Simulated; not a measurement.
# O6KClAs3, r2SCAN: a self-consistent calculation at fixed positions

Program: an electronic-structure code (development build), plane waves with its own PAW datasets. The cell is a crystal's, with a point defect. It was generated, and needn't be a real material.

## Input

Lengths are in Å, energies in eV and positions fractional. Keys for the starting density, mixing and convergence are left out.

```yaml
crystal:
  lattice:
    - [5.286266, 0.072432, 0.145945]
    - [-2.580405, 4.308984, -0.075822]
    - [0.246761, -0.005563, 8.756787]
  atoms:
    - { symbol: O, position: [0.495707, 0.005165, 0.311733] }
    - { symbol: O, position: [0.545623, 0.516766, 0.304527] }
    - { symbol: O, position: [0.995917, 0.519136, 0.326643] }
    - { symbol: O, position: [0.019447, 0.499091, 0.687019] }
    - { symbol: O, position: [0.501454, 0.479282, 0.681744] }
    - { symbol: O, position: [0.486605, 0.989302, 0.690813] }
    - { symbol: K, position: [0.983152, 0.020087, 0.500888] }
    - { symbol: Cl, position: [0.053421, 0.029442, 0.99429] }
    - { symbol: As, position: [0.328331, 0.666401, 0.198939] }
    - { symbol: As, position: [0.712199, 0.339191, 0.199593] }
    - { symbol: As, position: [0.668892, 0.335835, 0.782854] }
kpoints:
  mp_grid: { grid: [4, 4, 2], shift: [0.5, 0.0, 0.0] }
magnetization:
  spin_polarized: false
scf:
  occupations: { method: fermi_dirac }
  lower_state_search: "off"
hamiltonian:
  pseudopotentials: { kind: paw }
  xc: r2scan
basis:
  ecutwfc: 500
```

## Result

- Free energy: -20624.7721 eV per cell, -1874.9793 eV per atom (its zero depends on the PAW datasets)
- Energy extrapolated to zero smearing: -20624.6523 eV per cell
- Valence electrons: 97
- k-points at the start of the run: 16
- Spin: not polarised

Electrons near each atom are the smooth valence density's integral over a sphere (radii in Å: O 0.95, K 1.40, Cl 1.28, As 1.40). The spheres may overlap, only waves up to 11 Å⁻¹ are summed, and the values aren't ionic charges.

| Atom | Electrons |
|---|---|
| O 1 | 5.84 |
| O 2 | 5.77 |
| O 3 | 5.81 |
| O 4 | 5.50 |
| O 5 | 5.58 |
| O 6 | 5.54 |
| K 7 | 7.80 |
| Cl 8 | 6.11 |
| As 9 | 14.76 |
| As 10 | 15.45 |
| As 11 | 15.55 |

Long-wave Fourier components of the smooth valence density, as its integral over the cell times exp(-iG·r), in electrons:

| h k l | d, Å | Re | Im |
|---|---|---|---|
| 0 0 1 | 8.747 | -3.69 | -12.5 |
| 1 0 0 | 4.569 | -13.2 | 10.9 |
| 1 -1 0 | 4.456 | -19.6 | -10.1 |
| 0 0 2 | 4.373 | -39.9 | -9.14 |
| 0 1 0 | 4.344 | -17.3 | -11.0 |
| 1 0 1 | 4.130 | -8.50 | 2.51 |
| 1 -1 1 | 4.050 | 6.74 | 4.84 |
| 1 0 -1 | 3.974 | 4.21 | -2.69 |
| 1 -1 -1 | 3.895 | -11.9 | -10.2 |
| 0 1 -1 | 3.894 | -12.9 | -7.82 |
| 0 1 1 | 3.887 | 8.74 | 3.41 |
| 1 0 2 | 3.236 | 22.4 | -6.36 |
| 1 -1 2 | 3.199 | 35.2 | 13.5 |
| 1 0 -2 | 3.088 | 30.1 | -13.2 |

This state isn't known to be the ground state.
